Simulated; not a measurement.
# Si6F24, a composed functional: a self-consistent calculation at fixed positions

Program: an electronic-structure code (development build), plane waves with its own PAW datasets. The cell is a slab in vacuum. It was generated, and needn't be a real material.

## Input

Lengths are in Å, energies in eV and positions fractional. Keys for the starting density, mixing and convergence are left out.

```yaml
crystal:
  lattice:
    - [7.68307, 0.0, 0.0]
    - [-0.022791, 4.634092, 0.0]
    - [0.0, 0.0, 20.477912]
  atoms:
    - { symbol: Si, position: [0.678374, 0.757603, 0.069956] }
    - { symbol: Si, position: [0.178621, 0.408475, 0.173777] }
    - { symbol: Si, position: [0.655937, 0.125996, 0.274656] }
    - { symbol: Si, position: [0.155049, 0.786494, 0.391907] }
    - { symbol: Si, position: [0.688133, 0.467642, 0.484677] }
    - { symbol: Si, position: [0.205545, 0.111188, 0.59741] }
    - { symbol: F, position: [0.167823, 0.229905, 0.037839] }
    - { symbol: F, position: [0.66985, 0.89756, 0.140702] }
    - { symbol: F, position: [0.190603, 0.574514, 0.246566] }
    - { symbol: F, position: [0.695811, 0.223551, 0.352349] }
    - { symbol: F, position: [0.187464, 0.903042, 0.461477] }
    - { symbol: F, position: [0.70529, 0.577128, 0.561284] }
    - { symbol: F, position: [0.831855, 0.883004, 0.033453] }
    - { symbol: F, position: [0.329032, 0.560021, 0.137167] }
    - { symbol: F, position: [0.849242, 0.230153, 0.23465] }
    - { symbol: F, position: [0.363505, 0.91999, 0.348927] }
    - { symbol: F, position: [0.878533, 0.588772, 0.456797] }
    - { symbol: F, position: [0.373789, 0.273185, 0.560196] }
    - { symbol: F, position: [0.663508, 0.462946, 0.07154] }
    - { symbol: F, position: [0.173412, 0.07895, 0.169401] }
    - { symbol: F, position: [0.691559, 0.789985, 0.283981] }
    - { symbol: F, position: [0.186422, 0.445145, 0.39602] }
    - { symbol: F, position: [0.666649, 0.113795, 0.491641] }
    - { symbol: F, position: [0.177012, 0.757969, 0.595982] }
    - { symbol: F, position: [0.463104, 0.883614, 0.033177] }
    - { symbol: F, position: [0.007495, 0.594058, 0.140227] }
    - { symbol: F, position: [0.500436, 0.225095, 0.2425] }
    - { symbol: F, position: [0.010574, 0.899241, 0.353769] }
    - { symbol: F, position: [0.491136, 0.56513, 0.446889] }
    - { symbol: F, position: [0.992744, 0.203935, 0.561936] }
kpoints:
  mp_grid: { grid: [3, 4, 1], shift: [0.5, 0.5, 0.0] }
magnetization:
  spin_polarized: false
scf:
  occupations: { method: cold, width: 0.1169 }
  lower_state_search: "off"
hamiltonian:
  pseudopotentials: { kind: paw }
  xc:
    exchange: { pbe: { weight: 1.0, kappa: 0.488, mu: 0.2072 } }
    correlation: pbe
basis:
  ecutwfc: 420
```

## Result

- Free energy: -23119.4029 eV per cell, -770.6468 eV per atom (its zero depends on the PAW datasets)
- Energy extrapolated to zero smearing: -23119.3958 eV per cell
- Valence electrons: 192
- k-points at the start of the run: 6
- Spin: not polarised

Electrons near each atom are the smooth valence density's integral over a sphere (radii in Å: Si 1.40, F 0.96). The spheres may overlap, only waves up to 11 Å⁻¹ are summed, and the values aren't ionic charges.

| Atom | Electrons |
|---|---|
| Si 1 | 9.12 |
| Si 2 | 7.64 |
| Si 3 | 7.81 |
| Si 4 | 8.04 |
| Si 5 | 6.14 |
| Si 6 | 4.83 |
| F 7 | 6.35 |
| F 8 | 6.79 |
| F 9 | 6.73 |
| F 10 | 6.73 |
| F 11 | 6.81 |
| F 12 | 6.73 |
| F 13 | 6.82 |
| F 14 | 6.81 |
| F 15 | 6.69 |
| F 16 | 6.64 |
| F 17 | 6.73 |
| F 18 | 6.69 |
| F 19 | 6.93 |
| F 20 | 6.80 |
| F 21 | 6.78 |
| F 22 | 6.77 |
| F 23 | 6.73 |
| F 24 | 6.71 |
| F 25 | 6.60 |
| F 26 | 6.71 |
| F 27 | 6.87 |
| F 28 | 6.85 |
| F 29 | 6.66 |
| F 30 | 6.62 |

Long-wave Fourier components of the smooth valence density, as its integral over the cell times exp(-iG·r), in electrons:

| h k l | d, Å | Re | Im |
|---|---|---|---|
| 0 0 1 | 20.478 | -32.2 | -82.3 |
| 0 0 2 | 10.239 | 28.5 | -25.8 |
| 1 0 0 | 7.683 | 0.09 | -2.32 |
| 1 0 1 | 7.193 | -1.43 | 7.57 |
| 1 0 -1 | 7.193 | -6.86 | 2.78 |
| 0 0 3 | 6.826 | -12.5 | -7.71 |
| 1 0 2 | 6.145 | -5.87 | 0.81 |
| 1 0 -2 | 6.145 | 1.82 | 6.40 |
| 0 0 4 | 5.120 | 0.54 | -22.8 |
| 1 0 3 | 5.103 | -2.77 | 2.82 |
| 1 0 -3 | 5.103 | -3.20 | -1.01 |
| 0 1 0 | 4.634 | 1.25 | 4.50 |
| 0 1 1 | 4.520 | 7.80 | 2.69 |
| 0 1 -1 | 4.520 | 2.27 | 6.96 |

This state isn't known to be the ground state.
